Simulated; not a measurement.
# B2Co3Hf, a composed functional: a self-consistent calculation at fixed positions

Program: an electronic-structure code (development build), plane waves with its own PAW datasets. The cell matches entry 1511014 of the Crystallography Open Database, at 1.031 times its volume per atom.

## Input

Lengths are in Å, energies in eV and positions fractional. Keys for the starting density, mixing and convergence are left out.

```yaml
crystal:
  lattice:
    - [4.88944715, 0.0, 0.0]
    - [-2.44472357, 4.23438246, 0.0]
    - [0.0, 0.0, 3.06701685]
  atoms:
    - { symbol: B, position: [0.3333, 0.6667, 0.0], spin: 0.0 }
    - { symbol: B, position: [0.6666, 0.3333, 0.0], spin: 0.0 }
    - { symbol: Co, position: [0.5, 0.0, 0.5], spin: 3.0 }
    - { symbol: Co, position: [0.5, 0.5, 0.5], spin: 3.0 }
    - { symbol: Co, position: [0.0, 0.5, 0.5], spin: 3.0 }
    - { symbol: Hf, position: [0.0, 0.0, 0.0], spin: 0.0 }
kpoints:
  mp_grid: { grid: [4, 4, 6], shift: [0, 0, 0] }
magnetization:
  spin_polarized: true
scf:
  occupations: { method: fermi_dirac }
hamiltonian:
  pseudopotentials: { kind: paw }
  xc: { exchange: pbe, correlation: pbe, exx: { coeff: 0.406 } }
basis:
  ecutwfc: 420
```

## Result

- Free energy: -31403.1329 eV per cell, -5233.8555 eV per atom (its zero depends on the PAW datasets)
- Energy extrapolated to zero smearing: -31403.1302 eV per cell
- Valence electrons: 83
- k-points at the start of the run: 28
- Spin: collinear
- Total spin moment of the cell: about -1.2 μB

Electrons near each atom are the smooth valence density's integral over a sphere (radii in Å: B 1.15, Co 1.39, Hf 1.40). The spheres may overlap, only waves up to 11 Å⁻¹ are summed, and the values aren't ionic charges. The spin moments are the program's own, from other spheres that don't overlap.

| Atom | Electrons | Spin moment, μB |
|---|---|---|
| B 1 | 3.10 | 0.05 |
| B 2 | 3.10 | 0.05 |
| Co 3 | 17.46 | 1.77 |
| Co 4 | 17.49 | -1.67 |
| Co 5 | 17.49 | -1.67 |
| Hf 6 | 23.79 | 0.09 |

Long-wave Fourier components of the smooth valence density, as its integral over the cell times exp(-iG·r), in electrons:

| h k l | d, Å | Re | Im |
|---|---|---|---|
| 1 -1 0 | 4.234 | 4.29 | 0.00 |
| 1 0 0 | 4.234 | 4.29 | 0.00 |
| 0 1 0 | 4.234 | 4.26 | 0.00 |
| 0 0 1 | 3.067 | -17.9 | 0.00 |
| 1 0 1 | 2.484 | 25.3 | 0.00 |
| 1 0 -1 | 2.484 | 25.3 | 0.00 |
| 1 -1 1 | 2.484 | 25.3 | 0.00 |
| 1 -1 -1 | 2.484 | 25.3 | 0.00 |
| 0 1 1 | 2.484 | 25.3 | 0.00 |
| 0 1 -1 | 2.484 | 25.3 | 0.00 |
| 2 -1 0 | 2.445 | 5.41 | 0.00 |
| 1 1 0 | 2.445 | 5.34 | 0.00 |
| 1 -2 0 | 2.445 | 5.34 | 0.00 |
| 2 -2 0 | 2.117 | 42.3 | 0.00 |

This state isn't known to be the ground state.
